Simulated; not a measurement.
# TiCo2Sn2, a composed functional: a self-consistent calculation at fixed positions

Program: an electronic-structure code (development build), plane waves with its own PAW datasets. The cell is a crystal's, with a point defect. It was generated, and needn't be a real material.

## Input

Lengths are in Å, energies in eV and positions fractional. Keys for the starting density, mixing and convergence are left out.

```yaml
crystal:
  lattice:
    - [-3.091803, 6.074637, 3.005692]
    - [3.063019, -0.022369, 3.021645]
    - [3.077992, 3.049084, -0.037342]
  atoms:
    - { symbol: Ti, position: [0.595161, 0.864788, 0.281303] }
    - { symbol: Co, position: [0.014459, 0.05144, 0.024397] }
    - { symbol: Co, position: [0.510008, 0.552902, 0.921506] }
    - { symbol: Sn, position: [0.251426, 0.753665, 0.507035] }
    - { symbol: Sn, position: [0.739625, 0.251415, 0.513978] }
kpoints:
  mp_grid: { grid: [3, 5, 5], shift: [0.5, 0.0, 0.0] }
magnetization:
  spin_polarized: false
scf:
  occupations: { method: fermi_dirac }
  lower_state_search: "off"
hamiltonian:
  pseudopotentials: { kind: paw }
  xc: { exchange: rpbe, correlation: vwn5 }
basis:
  ecutwfc: 420
```

## Result

- Free energy: -25025.8058 eV per cell, -5005.1612 eV per atom (its zero depends on the PAW datasets)
- Energy extrapolated to zero smearing: -25025.6738 eV per cell
- Valence electrons: 74
- k-points at the start of the run: 38
- Spin: not polarised

Electrons near each atom are the smooth valence density's integral over a sphere (radii in Å: Ti 1.40, Co 1.39, Sn 1.40). The spheres may overlap, only waves up to 11 Å⁻¹ are summed, and the values aren't ionic charges.

| Atom | Electrons |
|---|---|
| Ti 1 | 11.26 |
| Co 2 | 16.08 |
| Co 3 | 16.54 |
| Sn 4 | 12.27 |
| Sn 5 | 12.35 |

Long-wave Fourier components of the smooth valence density, as its integral over the cell times exp(-iG·r), in electrons:

| h k l | d, Å | Re | Im |
|---|---|---|---|
| 1 0 0 | 7.040 | -9.88 | 5.63 |
| 1 0 1 | 3.697 | 7.16 | -3.22 |
| 0 1 1 | 3.689 | 4.00 | -15.4 |
| 0 1 0 | 3.673 | 5.70 | 6.50 |
| 0 0 1 | 3.556 | 5.26 | -2.45 |
| 1 -1 0 | 3.533 | 6.81 | 14.2 |
| 2 0 0 | 3.520 | 11.5 | -12.8 |
| 1 1 1 | 3.498 | 6.07 | 3.17 |
| 1 -1 -1 | 3.078 | 33.7 | 1.40 |
| 2 0 1 | 3.049 | 33.0 | -1.03 |
| 1 1 0 | 3.036 | 32.5 | -11.7 |
| 1 0 -1 | 2.824 | 0.12 | 0.97 |
| 2 -1 0 | 2.812 | -1.94 | -6.85 |
| 2 1 1 | 2.770 | -5.13 | -13.7 |

This state isn't known to be the ground state.
